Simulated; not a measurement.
# O11Li12Te2, a composed functional: a self-consistent calculation at fixed positions

Program: an electronic-structure code (development build), plane waves with its own PAW datasets. The cell is a crystal's, with a point defect. It was generated, and needn't be a real material.

## Input

Lengths are in Å, energies in eV and positions fractional. Keys for the starting density, mixing and convergence are left out.

```yaml
crystal:
  lattice:
    - [7.650568, 4.243388, 4.372785]
    - [-3.913612, 2.168358, 2.291105]
    - [-0.003751, -4.607461, 2.551346]
  atoms:
    - { symbol: O, position: [0.469389, 0.219171, 0.323432] }
    - { symbol: O, position: [0.969996, 0.216744, 0.316023] }
    - { symbol: O, position: [0.15798, 0.930916, 0.220564] }
    - { symbol: O, position: [0.115419, 0.325747, 0.931511] }
    - { symbol: O, position: [0.612871, 0.321608, 0.936124] }
    - { symbol: O, position: [0.030871, 0.781666, 0.682739] }
    - { symbol: O, position: [0.532578, 0.781621, 0.683181] }
    - { symbol: O, position: [0.342242, 0.062603, 0.781218] }
    - { symbol: O, position: [0.84092, 0.062669, 0.775458] }
    - { symbol: O, position: [0.390903, 0.689531, 0.067899] }
    - { symbol: O, position: [0.889181, 0.684277, 0.057066] }
    - { symbol: Li, position: [0.296289, 0.30078, 0.092196] }
    - { symbol: Li, position: [0.793301, 0.294002, 0.088197] }
    - { symbol: Li, position: [0.042585, 0.590348, 0.285467] }
    - { symbol: Li, position: [0.54179, 0.595471, 0.296599] }
    - { symbol: Li, position: [0.146131, 0.089864, 0.593719] }
    - { symbol: Li, position: [0.650674, 0.093246, 0.591113] }
    - { symbol: Li, position: [0.206045, 0.709322, 0.915168] }
    - { symbol: Li, position: [0.70114, 0.701473, 0.907871] }
    - { symbol: Li, position: [0.453346, 0.40832, 0.705657] }
    - { symbol: Li, position: [0.953209, 0.400823, 0.705763] }
    - { symbol: Li, position: [0.349978, 0.913629, 0.412561] }
    - { symbol: Li, position: [0.851181, 0.910486, 0.409595] }
    - { symbol: Te, position: [0.000545, 0.996347, 0.001089] }
    - { symbol: Te, position: [0.501219, 0.994813, 0.997449] }
kpoints:
  mp_grid: { grid: [2, 4, 4], shift: [0.5, 0.0, 0.0] }
magnetization:
  spin_polarized: false
scf:
  occupations: { method: fermi_dirac, width: 0.0454 }
  lower_state_search: "off"
hamiltonian:
  pseudopotentials: { kind: paw }
  xc: { exchange: { rpbe: 0.14, slater: 0.86 }, correlation: pbesol }
basis:
  ecutwfc: 420
```

## Result

- Free energy: -22106.5206 eV per cell, -884.2608 eV per atom (its zero depends on the PAW datasets)
- Energy extrapolated to zero smearing: -22106.5206 eV per cell
- Valence electrons: 134
- k-points at the start of the run: 16
- Spin: not polarised

Electrons near each atom are the smooth valence density's integral over a sphere (radii in Å: O 0.95, Li 1.40, Te 1.40). The spheres may overlap, only waves up to 11 Å⁻¹ are summed, and the values aren't ionic charges.

| Atom | Electrons |
|---|---|
| O 1 | 5.69 |
| O 2 | 5.71 |
| O 3 | 5.76 |
| O 4 | 5.74 |
| O 5 | 5.78 |
| O 6 | 5.72 |
| O 7 | 5.74 |
| O 8 | 5.75 |
| O 9 | 5.74 |
| O 10 | 5.83 |
| O 11 | 5.82 |
| Li 12 | 3.75 |
| Li 13 | 3.71 |
| Li 14 | 3.76 |
| Li 15 | 3.49 |
| Li 16 | 3.65 |
| Li 17 | 3.38 |
| Li 18 | 3.87 |
| Li 19 | 3.63 |
| Li 20 | 3.72 |
| Li 21 | 3.73 |
| Li 22 | 3.67 |
| Li 23 | 3.42 |
| Te 24 | 15.78 |
| Te 25 | 15.57 |

Long-wave Fourier components of the smooth valence density, as its integral over the cell times exp(-iG·r), in electrons:

| h k l | d, Å | Re | Im |
|---|---|---|---|
| 1 0 0 | 9.342 | 2.90 | -4.82 |
| 0 0 1 | 5.092 | 37.1 | 5.89 |
| 1 0 -1 | 4.914 | 5.41 | 2.12 |
| 0 1 0 | 4.808 | 32.7 | -1.04 |
| 1 -1 0 | 4.790 | 0.68 | -5.05 |
| 2 0 0 | 4.671 | 38.9 | 4.38 |
| 1 0 1 | 4.129 | -4.04 | -3.55 |
| 0 1 -1 | 3.905 | 10.9 | -3.59 |
| 1 1 0 | 3.897 | 4.33 | -2.77 |
| 2 -1 0 | 3.868 | 14.8 | 2.64 |
| 2 0 -1 | 3.858 | 6.10 | 2.49 |
| 1 -1 1 | 3.663 | -5.02 | -1.50 |
| 1 1 -1 | 3.546 | 2.96 | 3.98 |
| 1 -1 -1 | 3.337 | 4.02 | -0.16 |

This state isn't known to be the ground state.
